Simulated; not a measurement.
# F6FeNb, PBE +U: a self-consistent calculation at fixed positions

Program: an electronic-structure code (development build), plane waves with its own PAW datasets. The cell is strained, with displaced atoms. It was generated, and needn't be a real material.

## Input

Lengths are in Å, energies in eV and positions fractional. Keys for the starting density, mixing and convergence are left out.

```yaml
crystal:
  lattice:
    - [5.583304, 0.073969, 0.008223]
    - [-2.727593, 4.730054, 0.071261]
    - [-2.763183, 1.627348, 4.762718]
  atoms:
    - { symbol: F, position: [0.344856, 0.255229, 0.243615] }
    - { symbol: F, position: [0.756193, 0.845694, 0.269146] }
    - { symbol: F, position: [0.164316, 0.666532, 0.242341] }
    - { symbol: F, position: [0.672208, 0.729585, 0.743625] }
    - { symbol: F, position: [0.266059, 0.173493, 0.755676] }
    - { symbol: F, position: [0.839539, 0.343194, 0.725449] }
    - { symbol: Fe, position: [0.017424, 0.990458, 0.009345], spin: 4.0 }
    - { symbol: Nb, position: [0.510658, 0.505419, 0.487218], spin: -1.0 }
kpoints:
  mp_grid: { grid: [4, 4, 4], shift: [0.0, 0.0, 0.5] }
magnetization:
  spin_polarized: true
scf:
  occupations: { method: fermi_dirac, width: 0.0232 }
hamiltonian:
  pseudopotentials: { kind: paw }
  xc: pbe
  hubbard:
    projectors: all-electron-ortho-atomic
    sites: [{ species: Nb, l: d, u_eff: 2.48 }]
basis:
  ecutwfc: 420
```

## Result

- Free energy: -13884.8087 eV per cell, -1735.6011 eV per atom (its zero depends on the PAW datasets)
- Energy extrapolated to zero smearing: -13884.8078 eV per cell
- Valence electrons: 71
- k-points at the start of the run: 32
- Spin: collinear
- Total spin moment of the cell: about 3.0 μB

Electrons near each atom are the smooth valence density's integral over a sphere (radii in Å: F 0.96, Fe 1.40, Nb 1.40). The spheres may overlap, only waves up to 11 Å⁻¹ are summed, and the values aren't ionic charges. The spin moments are the program's own, from other spheres that don't overlap.

| Atom | Electrons | Spin moment, μB |
|---|---|---|
| F 1 | 6.73 | 0.03 |
| F 2 | 6.74 | 0.01 |
| F 3 | 6.75 | 0.06 |
| F 4 | 6.73 | 0.02 |
| F 5 | 6.72 | 0.04 |
| F 6 | 6.73 | 0.01 |
| Fe 7 | 15.34 | 3.30 |
| Nb 8 | 11.55 | -0.47 |

Eigenvalues of the Hubbard occupation matrices (spin up; spin down):

- Nb 8 4d: 0.14 0.17 0.17 0.24 0.26; 0.18 0.23 0.25 0.27 0.94

Long-wave Fourier components of the smooth valence density, as its integral over the cell times exp(-iG·r), in electrons:

| h k l | d, Å | Re | Im |
|---|---|---|---|
| 0 0 1 | 4.740 | 2.95 | -1.49 |
| 1 0 0 | 4.636 | 3.81 | -0.55 |
| 1 -1 -1 | 4.534 | 3.11 | -1.84 |
| 0 1 0 | 4.475 | 2.97 | 0.84 |
| 0 1 1 | 4.017 | 29.8 | -1.34 |
| 1 0 -1 | 3.986 | 29.1 | -4.11 |
| 1 -1 0 | 3.931 | 29.7 | -3.88 |
| 1 0 1 | 2.897 | 9.25 | -4.10 |
| 1 -1 -2 | 2.868 | 9.66 | -3.21 |
| 0 1 -1 | 2.807 | 9.60 | 1.64 |
| 1 1 0 | 2.793 | 4.09 | -0.14 |
| 2 -1 -1 | 2.791 | 5.05 | -3.74 |
| 1 -2 -1 | 2.729 | 2.21 | 0.51 |
| 0 1 2 | 2.477 | 4.15 | 0.79 |

This state isn't known to be the ground state.
